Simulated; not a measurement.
# Cd3Nb, PBE: a self-consistent calculation at fixed positions

Program: an electronic-structure code (development build), plane waves with its own PAW datasets. The cell matches entry 2310296 of the Crystallography Open Database, at 1.007 times its volume per atom.

## Input

Lengths are in Å, energies in eV and positions fractional. Keys for the starting density, mixing and convergence are left out.

```yaml
crystal:
  lattice:
    - [4.224272, 0.0, 0.0]
    - [0.0, 4.224272, 0.0]
    - [0.0, 0.0, 4.224272]
  atoms:
    - { symbol: Cd, position: [0.0, 0.5, 0.5] }
    - { symbol: Cd, position: [0.5, 0.0, 0.5] }
    - { symbol: Cd, position: [0.5, 0.5, 0.0] }
    - { symbol: Nb, position: [0.0, 0.0, 0.0] }
kpoints:
  mp_grid: { grid: [4, 4, 4], shift: [0.5, 0.5, 0.5] }
magnetization:
  spin_polarized: false
scf:
  occupations: { method: fermi_dirac }
  lower_state_search: "off"
hamiltonian:
  pseudopotentials: { kind: paw }
  xc: pbe
basis:
  ecutwfc: 420
```

## Result

- Free energy: -29315.0389 eV per cell, -7328.7597 eV per atom (its zero depends on the PAW datasets)
- Energy extrapolated to zero smearing: -29315.0071 eV per cell
- Valence electrons: 73
- k-points at the start of the run: 4
- Spin: not polarised

Electrons near each atom are the smooth valence density's integral over a sphere (radii in Å: Cd 1.40, Nb 1.40). The spheres may overlap, only waves up to 11 Å⁻¹ are summed, and the values aren't ionic charges.

| Atom | Electrons |
|---|---|
| Cd 1 | 18.94 |
| Cd 2 | 18.94 |
| Cd 3 | 18.94 |
| Nb 4 | 11.18 |

Long-wave Fourier components of the smooth valence density, as its integral over the cell times exp(-iG·r), in electrons:

| h k l | d, Å | Re | Im |
|---|---|---|---|
| 0 0 1 | 4.224 | -6.95 | 0.00 |
| 0 1 0 | 4.224 | -6.95 | 0.00 |
| 1 0 0 | 4.224 | -6.95 | 0.00 |
| 0 1 1 | 2.987 | -6.77 | 0.00 |
| 0 1 -1 | 2.987 | -6.77 | 0.00 |
| 1 0 1 | 2.987 | -6.77 | 0.00 |
| 1 0 -1 | 2.987 | -6.77 | 0.00 |
| 1 1 0 | 2.987 | -6.77 | 0.00 |
| 1 -1 0 | 2.987 | -6.77 | 0.00 |
| 1 1 1 | 2.439 | 39.3 | 0.00 |
| 1 1 -1 | 2.439 | 39.3 | 0.00 |
| 1 -1 1 | 2.439 | 39.3 | 0.00 |
| 1 -1 -1 | 2.439 | 39.3 | 0.00 |
| 0 0 2 | 2.112 | 33.5 | 0.00 |

This state isn't known to be the ground state.
